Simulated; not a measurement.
# F6CaYSr2, HSE06: a self-consistent calculation at fixed positions

Program: an electronic-structure code (development build), plane waves with its own PAW datasets. The cell is a known structure type with other elements put in, at an estimated volume. It was generated, and needn't be a real material.

## Input

Lengths are in Å, energies in eV and positions fractional. Keys for the starting density, mixing and convergence are left out.

```yaml
crystal:
  lattice:
    - [0.0, 4.41771, 4.41771]
    - [4.41771, 0.0, 4.41771]
    - [4.41771, 4.41771, 0.0]
  atoms:
    - { symbol: F, position: [0.775, 0.225, 0.225] }
    - { symbol: F, position: [0.225, 0.775, 0.225] }
    - { symbol: F, position: [0.225, 0.775, 0.775] }
    - { symbol: F, position: [0.775, 0.225, 0.775] }
    - { symbol: F, position: [0.225, 0.225, 0.775] }
    - { symbol: F, position: [0.775, 0.775, 0.225] }
    - { symbol: Ca, position: [0.5, 0.5, 0.5] }
    - { symbol: "Y", position: [0.0, 0.0, 0.0] }
    - { symbol: Sr, position: [0.25, 0.25, 0.25] }
    - { symbol: Sr, position: [0.75, 0.75, 0.75] }
kpoints:
  mp_grid: { grid: [2, 2, 2], shift: [0, 0, 0] }
magnetization:
  spin_polarized: false
scf:
  occupations: { method: fermi_dirac }
hamiltonian:
  pseudopotentials: { kind: paw }
  xc: hse06
basis:
  ecutwfc: 420
```

## Result

The hybrid ran on the mesh above. Its free energy and density were then corrected to a 4×4×4 mesh, by adding the change that a PBE run showed between the two meshes.

- Free energy: -17621.7028 eV per cell, -1762.1703 eV per atom (its zero depends on the PAW datasets)
- Valence electrons: 83
- k-points at the start of the run: 3
- Spin: not polarised

Electrons near each atom are the smooth valence density's integral over a sphere (radii in Å: F 0.96, Ca 1.40, Y 1.40, Sr 1.40). The spheres may overlap, only waves up to 11 Å⁻¹ are summed, and the values aren't ionic charges.

| Atom | Electrons |
|---|---|
| F 1 | 6.81 |
| F 2 | 6.81 |
| F 3 | 6.81 |
| F 4 | 6.81 |
| F 5 | 6.81 |
| F 6 | 6.81 |
| Ca 7 | 8.40 |
| Y 8 | 10.01 |
| Sr 9 | 7.96 |
| Sr 10 | 7.96 |

Long-wave Fourier components of the smooth valence density, as its integral over the cell times exp(-iG·r), in electrons:

| h k l | d, Å | Re | Im |
|---|---|---|---|
| 0 0 1 | 5.101 | 6.48 | 0.00 |
| 0 1 0 | 5.101 | 6.48 | 0.00 |
| 1 0 0 | 5.101 | 6.48 | 0.00 |
| 1 1 1 | 5.101 | 6.48 | 0.00 |
| 0 1 1 | 4.418 | 14.8 | 0.00 |
| 1 0 1 | 4.418 | 14.8 | 0.00 |
| 1 1 0 | 4.418 | 14.8 | 0.00 |
| 0 1 -1 | 3.124 | 10.7 | 0.00 |
| 1 0 -1 | 3.124 | 10.7 | 0.00 |
| 1 1 2 | 3.124 | 10.7 | 0.00 |
| 1 2 1 | 3.124 | 10.7 | 0.00 |
| 1 -1 0 | 3.124 | 10.7 | 0.00 |
| 2 1 1 | 3.124 | 10.7 | 0.00 |
| 0 1 2 | 2.664 | -1.85 | 0.00 |

This state isn't known to be the ground state.
